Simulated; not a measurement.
# H4O4Br8, a composed functional: a self-consistent calculation at fixed positions

Program: an electronic-structure code (development build), plane waves with its own PAW datasets. The cell is a known structure type with other elements put in, then strained and with its atoms displaced. It was generated, and needn't be a real material.

## Input

Lengths are in Å, energies in eV and positions fractional. Keys for the starting density, mixing and convergence are left out.

```yaml
crystal:
  lattice:
    - [7.48843, -0.030617, -0.02338]
    - [-0.016936, 4.130493, 0.000386]
    - [-0.031701, 0.000946, 10.114942]
  atoms:
    - { symbol: H, position: [0.299224, 0.252319, 0.387926] }
    - { symbol: H, position: [0.198136, 0.749692, 0.888524] }
    - { symbol: H, position: [0.797087, 0.244372, 0.11588] }
    - { symbol: H, position: [0.702961, 0.74756, 0.616468] }
    - { symbol: O, position: [0.37789, 0.245885, 0.457941] }
    - { symbol: O, position: [0.11759, 0.747227, 0.962518] }
    - { symbol: O, position: [0.88291, 0.250442, 0.037502] }
    - { symbol: O, position: [0.624926, 0.746938, 0.539911] }
    - { symbol: Br, position: [0.191873, 0.256154, 0.085759] }
    - { symbol: Br, position: [0.310542, 0.749292, 0.582118] }
    - { symbol: Br, position: [0.695096, 0.252447, 0.41676] }
    - { symbol: Br, position: [0.806661, 0.757835, 0.915912] }
    - { symbol: Br, position: [0.051938, 0.747321, 0.319583] }
    - { symbol: Br, position: [0.442682, 0.249731, 0.821003] }
    - { symbol: Br, position: [0.552949, 0.75435, 0.179542] }
    - { symbol: Br, position: [0.941574, 0.24693, 0.684067] }
kpoints:
  mp_grid: { grid: [3, 4, 2], shift: [0.0, 0.0, 0.5] }
magnetization:
  spin_polarized: false
scf:
  occupations: { method: fermi_dirac }
  lower_state_search: "off"
hamiltonian:
  pseudopotentials: { kind: paw }
  xc: { exchange: pbe, correlation: vwn5 }
basis:
  ecutwfc: 420
```

## Result

- Free energy: -24939.0637 eV per cell, -1558.6915 eV per atom (its zero depends on the PAW datasets)
- Energy extrapolated to zero smearing: -24938.7365 eV per cell
- Valence electrons: 84
- k-points at the start of the run: 12
- Spin: not polarised

Electrons near each atom are the smooth valence density's integral over a sphere (radii in Å: H 0.66, O 0.95, Br 1.40). The spheres may overlap, only waves up to 11 Å⁻¹ are summed, and the values aren't ionic charges.

| Atom | Electrons |
|---|---|
| H 1 | 1.19 |
| H 2 | 1.06 |
| H 3 | 0.92 |
| H 4 | 1.05 |
| O 5 | 5.68 |
| O 6 | 5.64 |
| O 7 | 5.58 |
| O 8 | 5.63 |
| Br 9 | 5.68 |
| Br 10 | 5.67 |
| Br 11 | 5.68 |
| Br 12 | 5.68 |
| Br 13 | 5.87 |
| Br 14 | 5.87 |
| Br 15 | 5.87 |
| Br 16 | 5.87 |

Long-wave Fourier components of the smooth valence density, as its integral over the cell times exp(-iG·r), in electrons:

| h k l | d, Å | Re | Im |
|---|---|---|---|
| 0 0 1 | 10.115 | 0.18 | -0.12 |
| 1 0 0 | 7.488 | 0.28 | 0.23 |
| 1 0 -1 | 6.037 | 14.7 | -0.21 |
| 1 0 1 | 6.000 | 13.8 | -0.21 |
| 0 0 2 | 5.057 | 16.1 | 0.29 |
| 1 0 -2 | 4.203 | 0.17 | -0.16 |
| 1 0 2 | 4.179 | -0.01 | 0.10 |
| 0 1 0 | 4.130 | 0.03 | -0.01 |
| 0 1 1 | 3.824 | 0.45 | 0.09 |
| 0 1 -1 | 3.824 | -0.35 | -0.20 |
| 2 0 0 | 3.744 | -0.09 | 0.54 |
| 1 -1 0 | 3.629 | 0.14 | 0.29 |
| 1 1 0 | 3.604 | -0.43 | 0.21 |
| 2 0 -1 | 3.518 | 8.38 | -0.02 |

This state isn't known to be the ground state.
